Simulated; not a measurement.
# Pt3Sn, r2SCAN: a self-consistent calculation at fixed positions

Program: an electronic-structure code (development build), plane waves with its own PAW datasets. The cell is strained, with displaced atoms. It was generated, and needn't be a real material.

## Input

Lengths are in Å, energies in eV and positions fractional. Keys for the starting density, mixing and convergence are left out.

```yaml
crystal:
  lattice:
    - [3.898253, 0.082505, -0.058789]
    - [0.082505, 3.905395, 0.008918]
    - [-0.058789, 0.008918, 4.021921]
  atoms:
    - { symbol: Pt, position: [0.048142, 0.518092, 0.564322] }
    - { symbol: Pt, position: [0.502633, 0.070916, 0.472922] }
    - { symbol: Pt, position: [0.40647, 0.471336, 0.021611] }
    - { symbol: Sn, position: [0.089012, 0.061115, 0.963788] }
kpoints:
  mp_grid: { grid: [5, 5, 5], shift: [0.0, 0.5, 0.5] }
magnetization:
  spin_polarized: false
scf:
  occupations: { method: fermi_dirac }
  lower_state_search: "off"
hamiltonian:
  pseudopotentials: { kind: paw }
  xc: r2scan
basis:
  ecutwfc: 500
```

## Result

- Free energy: -43643.5211 eV per cell, -10910.8803 eV per atom (its zero depends on the PAW datasets)
- Energy extrapolated to zero smearing: -43643.5021 eV per cell
- Valence electrons: 68
- k-points at the start of the run: 63
- Spin: not polarised

Electrons near each atom are the smooth valence density's integral over a sphere (radii in Å: Pt 1.40, Sn 1.40). The spheres may overlap, only waves up to 11 Å⁻¹ are summed, and the values aren't ionic charges.

| Atom | Electrons |
|---|---|
| Pt 1 | 17.65 |
| Pt 2 | 17.47 |
| Pt 3 | 18.08 |
| Sn 4 | 13.41 |

Long-wave Fourier components of the smooth valence density, as its integral over the cell times exp(-iG·r), in electrons:

| h k l | d, Å | Re | Im |
|---|---|---|---|
| 0 0 1 | 4.021 | -2.57 | 3.48 |
| 0 1 0 | 3.903 | -5.14 | -10.3 |
| 1 0 0 | 3.894 | -3.27 | -16.3 |
| 1 0 -1 | 2.840 | -2.37 | -15.4 |
| 1 1 0 | 2.817 | -6.76 | 9.65 |
| 0 1 1 | 2.808 | -3.63 | -4.01 |
| 0 1 -1 | 2.793 | -2.03 | 1.26 |
| 1 0 1 | 2.756 | 0.40 | 1.20 |
| 1 -1 0 | 2.700 | -2.24 | 0.35 |
| 1 1 -1 | 2.326 | 22.1 | -4.24 |
| 1 1 1 | 2.288 | 24.0 | -7.38 |
| 1 -1 -1 | 2.267 | 27.6 | 5.34 |
| 1 -1 1 | 2.217 | 25.8 | 2.39 |
| 0 0 2 | 2.010 | 21.5 | -1.97 |

This state isn't known to be the ground state.
